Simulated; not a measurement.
# Pb2Se2, r2SCAN: a self-consistent calculation at fixed positions

Program: an electronic-structure code (development build), plane waves with its own PAW datasets. The cell is strained, with displaced atoms. It was generated, and needn't be a real material.

## Input

Lengths are in Å, energies in eV and positions fractional. Keys for the starting density, mixing and convergence are left out.

```yaml
crystal:
  lattice:
    - [-2.973031, 6.017078, 2.996388]
    - [2.999689, 0.000351, 3.022345]
    - [2.994143, 3.016147, 0.005896]
  atoms:
    - { symbol: Pb, position: [0.007274, 0.970202, 0.038757] }
    - { symbol: Pb, position: [0.494763, 0.428083, 0.001847] }
    - { symbol: Se, position: [0.217541, 0.801872, 0.517169] }
    - { symbol: Se, position: [0.744393, 0.186348, 0.518695] }
kpoints:
  mp_grid: { grid: [3, 5, 5], shift: [0.0, 0.0, 0.5] }
magnetization:
  spin_polarized: false
scf:
  occupations: { method: fermi_dirac }
  lower_state_search: "off"
hamiltonian:
  pseudopotentials: { kind: paw }
  xc: r2scan
basis:
  ecutwfc: 500
```

## Result

- Free energy: -34799.9504 eV per cell, -8699.9876 eV per atom (its zero depends on the PAW datasets)
- Energy extrapolated to zero smearing: -34799.9489 eV per cell
- Valence electrons: 60
- k-points at the start of the run: 38
- Spin: not polarised

Electrons near each atom are the smooth valence density's integral over a sphere (radii in Å: Pb 1.40, Se 1.40). The spheres may overlap, only waves up to 11 Å⁻¹ are summed, and the values aren't ionic charges.

| Atom | Electrons |
|---|---|
| Pb 1 | 11.99 |
| Pb 2 | 11.91 |
| Se 3 | 15.16 |
| Se 4 | 15.05 |

Long-wave Fourier components of the smooth valence density, as its integral over the cell times exp(-iG·r), in electrons:

| h k l | d, Å | Re | Im |
|---|---|---|---|
| 1 0 0 | 6.914 | 2.47 | -0.62 |
| 0 1 0 | 3.639 | 9.41 | -1.88 |
| 1 0 1 | 3.633 | -2.54 | -2.69 |
| 0 1 1 | 3.619 | -7.70 | -3.57 |
| 1 1 1 | 3.478 | -6.85 | 2.00 |
| 1 -1 0 | 3.477 | -5.30 | -7.18 |
| 0 0 1 | 3.468 | -6.89 | 0.53 |
| 2 0 0 | 3.457 | -5.83 | -5.75 |
| 1 1 0 | 3.013 | 34.9 | 7.80 |
| 2 0 1 | 3.012 | 36.0 | 0.73 |
| 1 -1 -1 | 2.990 | 33.7 | 1.02 |
| 2 1 1 | 2.764 | 4.62 | -3.67 |
| 2 -1 0 | 2.755 | -9.96 | -1.41 |
| 1 0 -1 | 2.749 | -1.70 | 0.69 |

This state isn't known to be the ground state.
